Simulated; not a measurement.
# Ag4Yb2, PBE: a self-consistent calculation at fixed positions

Program: an electronic-structure code (development build), plane waves with its own PAW datasets. The cell is strained, with displaced atoms. It was generated, and needn't be a real material.

## Input

Lengths are in Å, energies in eV and positions fractional. Keys for the starting density, mixing and convergence are left out.

```yaml
crystal:
  lattice:
    - [-2.348193, 3.638005, 4.122455]
    - [4.716021, 0.012646, 7.4e-05]
    - [2.367698, 3.655069, -4.126347]
  atoms:
    - { symbol: Ag, position: [0.212488, 0.170044, 0.868484] }
    - { symbol: Ag, position: [0.607549, 0.17576, 0.279071] }
    - { symbol: Ag, position: [0.77486, 0.850498, 0.103599] }
    - { symbol: Ag, position: [0.396814, 0.833386, 0.734349] }
    - { symbol: Yb, position: [0.870611, 0.619113, 0.602943] }
    - { symbol: Yb, position: [0.113189, 0.353196, 0.379333] }
kpoints:
  mp_grid: { grid: [4, 5, 4], shift: [0.0, 0.5, 0.5] }
magnetization:
  spin_polarized: false
scf:
  occupations: { method: fermi_dirac }
  lower_state_search: "off"
hamiltonian:
  pseudopotentials: { kind: paw }
  xc: pbe
basis:
  ecutwfc: 420
```

## Result

- Free energy: -57951.9375 eV per cell, -9658.6563 eV per atom (its zero depends on the PAW datasets)
- Energy extrapolated to zero smearing: -57951.8409 eV per cell
- Valence electrons: 124
- k-points at the start of the run: 40
- Spin: not polarised

Electrons near each atom are the smooth valence density's integral over a sphere (radii in Å: Ag 1.40, Yb 1.40). The spheres may overlap, only waves up to 11 Å⁻¹ are summed, and the values aren't ionic charges.

| Atom | Electrons |
|---|---|
| Ag 1 | 18.14 |
| Ag 2 | 18.11 |
| Ag 3 | 18.14 |
| Ag 4 | 18.11 |
| Yb 5 | 22.09 |
| Yb 6 | 22.12 |

Long-wave Fourier components of the smooth valence density, as its integral over the cell times exp(-iG·r), in electrons:

| h k l | d, Å | Re | Im |
|---|---|---|---|
| 0 0 1 | 5.467 | -12.0 | 0.58 |
| 1 0 0 | 5.461 | 10.5 | 2.17 |
| 1 0 -1 | 4.124 | -34.9 | 0.34 |
| 0 1 0 | 4.094 | 5.08 | -3.68 |
| 1 -1 -1 | 4.094 | 4.04 | 3.46 |
| 0 1 1 | 3.970 | 2.09 | 2.83 |
| 1 -1 0 | 3.950 | 1.33 | 2.45 |
| 1 0 1 | 3.647 | 7.35 | -2.09 |
| 1 -1 -2 | 2.861 | 43.1 | -2.32 |
| 1 1 0 | 2.859 | -45.0 | -4.13 |
| 0 1 -1 | 2.854 | 46.9 | 1.90 |
| 2 -1 -1 | 2.852 | -48.2 | 0.34 |
| 0 0 2 | 2.733 | -15.2 | 2.83 |
| 2 0 0 | 2.730 | -14.5 | -1.72 |

This state isn't known to be the ground state.
